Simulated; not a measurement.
# Fe3As6, r2SCAN +U: a self-consistent calculation at fixed positions

Program: an electronic-structure code (development build), plane waves with its own PAW datasets. The cell is a known structure type with other elements put in, at an estimated volume. It was generated, and needn't be a real material.

## Input

Lengths are in Å, energies in eV and positions fractional. Keys for the starting density, mixing and convergence are left out.

```yaml
crystal:
  lattice:
    - [5.04595, 0.0, 0.0]
    - [-2.522975, 4.369926, 0.0]
    - [0.0, 0.0, 7.028812]
  atoms:
    - { symbol: Fe, position: [0.5, 0.5, 0.1667] }
    - { symbol: Fe, position: [0.0, 0.5, 0.83337] }
    - { symbol: Fe, position: [0.5, 0.0, 0.50003] }
    - { symbol: As, position: [0.8382, 0.1618, 0.1667] }
    - { symbol: As, position: [0.6764, 0.8382, 0.83337] }
    - { symbol: As, position: [0.8382, 0.6764, 0.50003] }
    - { symbol: As, position: [0.1618, 0.8382, 0.1667] }
    - { symbol: As, position: [0.3236, 0.1618, 0.83337] }
    - { symbol: As, position: [0.1618, 0.3236, 0.50003] }
kpoints:
  mp_grid: { grid: [4, 4, 3], shift: [0.0, 0.0, 0.5] }
magnetization:
  spin_polarized: false
scf:
  occupations: { method: gaussian, width: 0.0128 }
  lower_state_search: "off"
hamiltonian:
  pseudopotentials: { kind: paw }
  xc: r2scan
  hubbard:
    projectors: all-electron-ortho-atomic
    sites: [{ species: As, l: p, u_eff: 3.95 }]
basis:
  ecutwfc: 500
```

## Result

- Free energy: -42619.0745 eV per cell, -4735.4527 eV per atom (its zero depends on the PAW datasets)
- Energy extrapolated to zero smearing: -42619.0739 eV per cell
- Valence electrons: 138
- k-points at the start of the run: 8
- Spin: not polarised

Electrons near each atom are the smooth valence density's integral over a sphere (radii in Å: Fe 1.40, As 1.40). The spheres may overlap, only waves up to 11 Å⁻¹ are summed, and the values aren't ionic charges.

| Atom | Electrons |
|---|---|
| Fe 1 | 15.23 |
| Fe 2 | 15.23 |
| Fe 3 | 15.23 |
| As 4 | 13.93 |
| As 5 | 13.93 |
| As 6 | 13.93 |
| As 7 | 13.93 |
| As 8 | 13.93 |
| As 9 | 13.93 |

Eigenvalues of the Hubbard occupation matrices (for one spin):

- As 4 4p: 0.50 0.55 0.62
- As 5 4p: 0.50 0.55 0.62
- As 6 4p: 0.50 0.55 0.62
- As 7 4p: 0.50 0.55 0.62
- As 8 4p: 0.50 0.55 0.62
- As 9 4p: 0.50 0.55 0.62

Long-wave Fourier components of the smooth valence density, as its integral over the cell times exp(-iG·r), in electrons:

| h k l | d, Å | Re | Im |
|---|---|---|---|
| 0 1 0 | 4.370 | 1.23 | 0.00 |
| 1 0 0 | 4.370 | 1.23 | 0.00 |
| 1 -1 0 | 4.370 | 1.23 | 0.00 |
| 0 1 1 | 3.711 | -3.43 | 0.00 |
| 0 1 -1 | 3.711 | -3.43 | 0.00 |
| 1 0 1 | 3.711 | 1.72 | 2.97 |
| 1 0 -1 | 3.711 | 1.72 | -2.97 |
| 1 -1 1 | 3.711 | 1.71 | -2.97 |
| 1 -1 -1 | 3.711 | 1.71 | 2.97 |
| 0 1 2 | 2.739 | 3.26 | 0.00 |
| 0 1 -2 | 2.739 | 3.26 | 0.00 |
| 1 0 2 | 2.739 | -1.63 | 2.82 |
| 1 0 -2 | 2.739 | -1.63 | -2.82 |
| 1 -1 2 | 2.739 | -1.63 | -2.82 |

This state isn't known to be the ground state.
